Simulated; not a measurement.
# S8B4Ba2, a composed functional: a self-consistent calculation at fixed positions

Program: an electronic-structure code (development build), plane waves with its own PAW datasets. The cell is a slab in vacuum. It was generated, and needn't be a real material.

## Input

Lengths are in Å, energies in eV and positions fractional. Keys for the starting density, mixing and convergence are left out.

```yaml
crystal:
  lattice:
    - [6.413612, 0.0, 0.0]
    - [2.898603, 7.719029, 0.0]
    - [0.0, 0.0, 16.650335]
  atoms:
    - { symbol: S, position: [0.296747, 0.03181, 0.024255] }
    - { symbol: S, position: [0.498397, 0.969516, 0.187799] }
    - { symbol: B, position: [0.16647, 0.742346, 0.313499] }
    - { symbol: B, position: [0.741917, 0.281369, 0.147916] }
    - { symbol: B, position: [0.518082, 0.050648, 0.083808] }
    - { symbol: B, position: [0.722689, 0.968708, 0.249326] }
    - { symbol: S, position: [0.513632, 0.277355, 0.090348] }
    - { symbol: S, position: [0.942408, 0.734599, 0.255211] }
    - { symbol: Ba, position: [0.165266, 0.313436, 0.279594] }
    - { symbol: Ba, position: [0.320339, 0.692413, 0.116719] }
    - { symbol: S, position: [0.885833, 0.102207, 0.216298] }
    - { symbol: S, position: [0.822718, 0.906713, 0.043812] }
    - { symbol: S, position: [0.435385, 0.5809, 0.294827] }
    - { symbol: S, position: [0.845593, 0.430609, 0.122319] }
kpoints:
  mp_grid: { grid: [3, 3, 1], shift: [0.5, 0.0, 0.0] }
magnetization:
  spin_polarized: false
scf:
  occupations: { method: fermi_dirac, width: 0.1125 }
  lower_state_search: "off"
hamiltonian:
  pseudopotentials: { kind: paw }
  xc: { exchange: r2scan, correlation: pbesol }
basis:
  ecutwfc: 500
```

## Result

- Free energy: -19854.3516 eV per cell, -1418.1680 eV per atom (its zero depends on the PAW datasets)
- Energy extrapolated to zero smearing: -19854.2136 eV per cell
- Valence electrons: 80
- k-points at the start of the run: 5
- Spin: not polarised

Electrons near each atom are the smooth valence density's integral over a sphere (radii in Å: S 1.32, B 1.15, Ba 1.40). The spheres may overlap, only waves up to 11 Å⁻¹ are summed, and the values aren't ionic charges.

| Atom | Electrons |
|---|---|
| S 1 | 5.43 |
| S 2 | 5.79 |
| B 3 | 3.00 |
| B 4 | 3.68 |
| B 5 | 3.45 |
| B 6 | 3.18 |
| S 7 | 5.78 |
| S 8 | 5.67 |
| Ba 9 | 7.30 |
| Ba 10 | 7.33 |
| S 11 | 5.70 |
| S 12 | 5.23 |
| S 13 | 5.47 |
| S 14 | 5.66 |

Long-wave Fourier components of the smooth valence density, as its integral over the cell times exp(-iG·r), in electrons:

| h k l | d, Å | Re | Im |
|---|---|---|---|
| 0 0 1 | 16.650 | 31.0 | -57.3 |
| 0 0 2 | 8.325 | -17.2 | -25.9 |
| 0 1 0 | 7.719 | 6.76 | 0.20 |
| 0 1 1 | 7.003 | 9.92 | -2.35 |
| 0 1 -1 | 7.003 | 9.39 | -1.61 |
| 1 0 0 | 6.004 | -3.70 | -2.38 |
| 1 1 0 | 5.837 | 1.85 | 6.12 |
| 0 1 2 | 5.660 | 2.83 | -6.22 |
| 0 1 -2 | 5.660 | 9.35 | 4.93 |
| 1 0 1 | 5.648 | -7.79 | 3.05 |
| 1 0 -1 | 5.648 | -5.30 | 2.64 |
| 0 0 3 | 5.550 | 0.03 | 0.11 |
| 1 1 1 | 5.508 | 5.62 | -1.82 |
| 1 1 -1 | 5.508 | -4.77 | 2.65 |

This state isn't known to be the ground state.
